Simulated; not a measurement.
# Ni6Sn2, a composed functional: a self-consistent calculation at fixed positions

Program: an electronic-structure code (development build), plane waves with its own PAW datasets. The cell is a known structure type with other elements put in, then strained and with its atoms displaced. It was generated, and needn't be a real material.

## Input

Lengths are in Å, energies in eV and positions fractional. Keys for the starting density, mixing and convergence are left out.

```yaml
crystal:
  lattice:
    - [5.67572, 0.113643, 0.054644]
    - [-2.739442, 5.028906, -0.227122]
    - [0.044294, -0.187009, 4.663478]
  atoms:
    - { symbol: Ni, position: [0.871443, 0.690029, 0.270843] }
    - { symbol: Ni, position: [0.153604, 0.840189, 0.793995] }
    - { symbol: Ni, position: [0.364388, 0.157402, 0.216018] }
    - { symbol: Ni, position: [0.162028, 0.333071, 0.801562] }
    - { symbol: Ni, position: [0.756435, 0.139787, 0.235742] }
    - { symbol: Ni, position: [0.630582, 0.817009, 0.752079] }
    - { symbol: Sn, position: [0.363883, 0.67864, 0.274024] }
    - { symbol: Sn, position: [0.673135, 0.33138, 0.728317] }
kpoints:
  mp_grid: { grid: [2, 2, 2], shift: [0, 0, 0] }
magnetization:
  spin_polarized: false
scf:
  occupations: { method: fermi_dirac }
hamiltonian:
  pseudopotentials: { kind: paw }
  xc:
    exchange: pbe
    correlation: pbe
    exx: { coeff: 0.286, omega: 0.261 }
basis:
  ecutwfc: 420
```

## Result

The hybrid ran on the mesh above. Its free energy and density were then corrected to a 4×4×4 mesh, by adding the change that a PBE run showed between the two meshes.

- Free energy: -47079.2895 eV per cell, -5884.9112 eV per atom (its zero depends on the PAW datasets)
- Valence electrons: 136
- k-points at the start of the run: 8
- Spin: not polarised

Electrons near each atom are the smooth valence density's integral over a sphere (radii in Å: Ni 1.38, Sn 1.40). The spheres may overlap, only waves up to 11 Å⁻¹ are summed, and the values aren't ionic charges.

| Atom | Electrons |
|---|---|
| Ni 1 | 17.28 |
| Ni 2 | 17.34 |
| Ni 3 | 17.51 |
| Ni 4 | 17.28 |
| Ni 5 | 17.53 |
| Ni 6 | 17.41 |
| Sn 7 | 12.20 |
| Sn 8 | 12.11 |

Long-wave Fourier components of the smooth valence density, as its integral over the cell times exp(-iG·r), in electrons:

| h k l | d, Å | Re | Im |
|---|---|---|---|
| 0 1 0 | 5.071 | 10.2 | 3.83 |
| 1 0 0 | 5.038 | -4.66 | 1.92 |
| 1 -1 0 | 4.867 | -3.64 | -4.31 |
| 0 0 1 | 4.652 | 9.27 | -0.83 |
| 0 1 -1 | 3.573 | 11.1 | -0.31 |
| 1 -1 1 | 3.462 | -13.0 | 6.43 |
| 1 0 -1 | 3.453 | -9.36 | -15.4 |
| 1 0 1 | 3.383 | 14.8 | -3.74 |
| 0 1 1 | 3.299 | -2.74 | -11.5 |
| 1 -1 -1 | 3.271 | 15.0 | -6.33 |
| 1 1 0 | 2.957 | -12.4 | 8.63 |
| 1 -2 0 | 2.853 | -11.5 | -9.91 |
| 2 -1 0 | 2.836 | -5.81 | -17.8 |
| 1 1 -1 | 2.564 | -19.3 | -1.61 |

This state isn't known to be the ground state.
